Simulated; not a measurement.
# Dy2Te2, PBE: a self-consistent calculation at fixed positions

Program: an electronic-structure code (development build), plane waves with its own PAW datasets. The cell is strained, with displaced atoms. It was generated, and needn't be a real material.

## Input

Lengths are in Å, energies in eV and positions fractional. Keys for the starting density, mixing and convergence are left out.

```yaml
crystal:
  lattice:
    - [-3.095914, 0.034273, 3.138363]
    - [3.048972, 0.015589, 3.091422]
    - [-0.018685, 5.915421, 0.049862]
  atoms:
    - { symbol: Dy, position: [0.00839, 0.026, 0.955322], spin: 5.0 }
    - { symbol: Dy, position: [0.584274, 0.421511, 0.515701], spin: -5.0 }
    - { symbol: Te, position: [0.004323, 0.007154, 0.484664], spin: 0.0 }
    - { symbol: Te, position: [0.49056, 0.484392, 0.014222], spin: 0.0 }
kpoints:
  mp_grid: { grid: [4, 4, 3], shift: [0.0, 0.0, 0.0] }
magnetization:
  spin_polarized: true
scf:
  occupations: { method: fermi_dirac, width: 0.0188 }
hamiltonian:
  pseudopotentials: { kind: paw }
  xc: pbe
basis:
  ecutwfc: 420
```

## Result

- Free energy: -35175.2458 eV per cell, -8793.8115 eV per atom (its zero depends on the PAW datasets)
- Energy extrapolated to zero smearing: -35175.2391 eV per cell
- Valence electrons: 72
- k-points at the start of the run: 26
- Spin: collinear
- Total spin moment of the cell: about 0.0 μB

Electrons near each atom are the smooth valence density's integral over a sphere (radii in Å: Dy 1.40, Te 1.40). The spheres may overlap, only waves up to 11 Å⁻¹ are summed, and the values aren't ionic charges. The spin moments are the program's own, from other spheres that don't overlap.

| Atom | Electrons | Spin moment, μB |
|---|---|---|
| Dy 1 | 17.93 | 4.44 |
| Dy 2 | 18.02 | -4.40 |
| Te 3 | 14.44 | 0.01 |
| Te 4 | 14.32 | 0.00 |

Long-wave Fourier components of the smooth valence density, as its integral over the cell times exp(-iG·r), in electrons:

| h k l | d, Å | Re | Im |
|---|---|---|---|
| 0 0 1 | 5.915 | -0.58 | 3.99 |
| 1 0 0 | 4.408 | 2.14 | 6.07 |
| 0 1 0 | 4.341 | 1.70 | -11.7 |
| 1 0 1 | 3.561 | 3.51 | -5.54 |
| 0 1 1 | 3.512 | 5.41 | 6.41 |
| 1 0 -1 | 3.508 | 4.70 | -10.7 |
| 0 1 -1 | 3.488 | 3.09 | 1.31 |
| 1 1 0 | 3.114 | 45.0 | -2.44 |
| 1 -1 0 | 3.072 | 38.6 | -9.73 |
| 0 0 2 | 2.957 | 41.1 | 4.33 |
| 1 1 1 | 2.774 | 0.00 | 2.78 |
| 1 1 -1 | 2.737 | -1.61 | -2.84 |
| 1 -1 1 | 2.733 | 5.79 | 13.0 |
| 1 -1 -1 | 2.720 | 4.55 | 8.46 |

This state isn't known to be the ground state. An open f shell has many self-consistent states, and a run often ends in a higher one.
